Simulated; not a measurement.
# ThAu2In, r2SCAN: a self-consistent calculation at fixed positions

Program: an electronic-structure code (development build), plane waves with its own PAW datasets. The cell is disordered. It was generated, and needn't be a real material.

## Input

Lengths are in Å, energies in eV and positions fractional. Keys for the starting density, mixing and convergence are left out.

```yaml
crystal:
  lattice:
    - [4.125636, 0.408123, 0.139744]
    - [-0.704761, 4.44114, -0.206642]
    - [-0.105931, 0.902191, 4.929754]
  atoms:
    - { symbol: Th, position: [0.74264, 0.433089, 0.503246] }
    - { symbol: Au, position: [0.328175, 0.409433, 0.014225] }
    - { symbol: Au, position: [0.274354, 0.871677, 0.262007] }
    - { symbol: In, position: [0.249862, 0.9427, 0.75209] }
kpoints:
  mp_grid: { grid: [4, 4, 4], shift: [0.0, 0.0, 0.5] }
magnetization:
  spin_polarized: false
scf:
  occupations: { method: cold, width: 0.0133 }
  lower_state_search: "off"
hamiltonian:
  pseudopotentials: { kind: paw }
  xc: r2scan
basis:
  ecutwfc: 500
```

## Result

- Free energy: -45183.6995 eV per cell, -11295.9249 eV per atom (its zero depends on the PAW datasets)
- Energy extrapolated to zero smearing: -45183.6995 eV per cell
- Valence electrons: 63
- k-points at the start of the run: 32
- Spin: not polarised

Electrons near each atom are the smooth valence density's integral over a sphere (radii in Å: Th 1.40, Au 1.40, In 1.40). The spheres may overlap, only waves up to 11 Å⁻¹ are summed, and the values aren't ionic charges.

| Atom | Electrons |
|---|---|
| Th 1 | 8.51 |
| Au 2 | 18.20 |
| Au 3 | 18.27 |
| In 4 | 11.93 |

Long-wave Fourier components of the smooth valence density, as its integral over the cell times exp(-iG·r), in electrons:

| h k l | d, Å | Re | Im |
|---|---|---|---|
| 0 0 1 | 4.963 | 7.10 | -6.55 |
| 0 1 0 | 4.450 | 0.78 | 3.48 |
| 1 0 0 | 4.138 | -9.43 | -30.5 |
| 0 1 1 | 3.567 | -1.17 | -5.99 |
| 1 0 1 | 3.240 | -10.8 | -11.9 |
| 1 -1 0 | 3.133 | -3.52 | -12.2 |
| 1 0 -1 | 3.119 | -0.21 | -16.1 |
| 0 1 -1 | 3.107 | -12.4 | -5.33 |
| 1 1 0 | 2.937 | 10.3 | -7.67 |
| 1 -1 -1 | 2.735 | 10.2 | 2.95 |
| 1 1 1 | 2.670 | -3.50 | 9.59 |
| 1 -1 1 | 2.572 | 11.1 | 12.8 |
| 0 0 2 | 2.481 | -3.83 | -0.16 |
| 1 1 -1 | 2.406 | -1.29 | 15.0 |

This state isn't known to be the ground state.
